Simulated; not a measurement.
# C8Sc6Ir2, revPBE: a self-consistent calculation at fixed positions

Program: an electronic-structure code (development build), plane waves with its own PAW datasets. The cell is strained, with displaced atoms. It was generated, and needn't be a real material.

## Input

Lengths are in Å, energies in eV and positions fractional. Keys for the starting density, mixing and convergence are left out.

```yaml
crystal:
  lattice:
    - [5.560175, 0.021492, -0.050337]
    - [2.756597, -6.213805, -0.037525]
    - [1.520344, -0.005212, -5.287122]
  atoms:
    - { symbol: C, position: [0.285961, 0.271551, 0.930222] }
    - { symbol: C, position: [0.453262, 0.240773, 0.070988] }
    - { symbol: C, position: [0.717898, 0.740277, 0.076699] }
    - { symbol: C, position: [0.556782, 0.732643, 0.915908] }
    - { symbol: C, position: [0.043246, 0.746934, 0.426851] }
    - { symbol: C, position: [0.220509, 0.758463, 0.567075] }
    - { symbol: C, position: [0.961456, 0.277976, 0.562349] }
    - { symbol: C, position: [0.748309, 0.300118, 0.404597] }
    - { symbol: Sc, position: [0.191396, 0.610334, 0.986687] }
    - { symbol: Sc, position: [0.794286, 0.363427, 0.019282] }
    - { symbol: Sc, position: [0.286691, 0.398823, 0.487004] }
    - { symbol: Sc, position: [0.685153, 0.627911, 0.485845] }
    - { symbol: Sc, position: [0.746725, 0.999559, 0.768695] }
    - { symbol: Sc, position: [0.24713, 0.997614, 0.232877] }
    - { symbol: Ir, position: [0.25515, 0.028388, 0.721777] }
    - { symbol: Ir, position: [0.725529, 0.007398, 0.281947] }
kpoints:
  mp_grid: { grid: [4, 3, 4], shift: [0.5, 0.0, 0.0] }
magnetization:
  spin_polarized: false
scf:
  occupations: { method: fermi_dirac }
  lower_state_search: "off"
hamiltonian:
  pseudopotentials: { kind: paw }
  xc: revpbe
basis:
  ecutwfc: 420
```

## Result

- Free energy: -38743.5402 eV per cell, -2421.4713 eV per atom (its zero depends on the PAW datasets)
- Energy extrapolated to zero smearing: -38743.4715 eV per cell
- Valence electrons: 132
- k-points at the start of the run: 24
- Spin: not polarised

Electrons near each atom are the smooth valence density's integral over a sphere (radii in Å: C 1.06, Sc 1.40, Ir 1.40). The spheres may overlap, only waves up to 11 Å⁻¹ are summed, and the values aren't ionic charges.

| Atom | Electrons |
|---|---|
| C 1 | 4.39 |
| C 2 | 4.44 |
| C 3 | 4.14 |
| C 4 | 4.05 |
| C 5 | 4.14 |
| C 6 | 4.16 |
| C 7 | 3.95 |
| C 8 | 3.98 |
| Sc 9 | 9.87 |
| Sc 10 | 10.02 |
| Sc 11 | 10.03 |
| Sc 12 | 10.05 |
| Sc 13 | 10.01 |
| Sc 14 | 10.03 |
| Ir 15 | 16.27 |
| Ir 16 | 16.29 |

Long-wave Fourier components of the smooth valence density, as its integral over the cell times exp(-iG·r), in electrons:

| h k l | d, Å | Re | Im |
|---|---|---|---|
| 0 1 0 | 6.224 | 18.3 | -2.84 |
| 0 0 1 | 5.273 | -3.39 | -2.44 |
| 1 0 0 | 4.915 | -3.18 | -0.18 |
| 1 1 0 | 4.885 | -4.26 | 0.67 |
| 1 0 1 | 4.181 | 13.2 | 2.33 |
| 1 1 1 | 4.172 | 12.2 | -0.43 |
| 0 1 1 | 4.032 | -1.55 | -0.79 |
| 0 1 -1 | 4.015 | -1.87 | -2.96 |
| 1 -1 0 | 3.288 | -1.05 | 0.71 |
| 1 2 0 | 3.261 | -4.64 | -0.96 |
| 1 0 -1 | 3.202 | -13.0 | -0.54 |
| 1 1 -1 | 3.190 | -7.62 | 2.97 |
| 0 2 0 | 3.112 | 16.3 | -2.55 |
| 1 -1 1 | 3.035 | -8.66 | 2.51 |

This state isn't known to be the ground state.
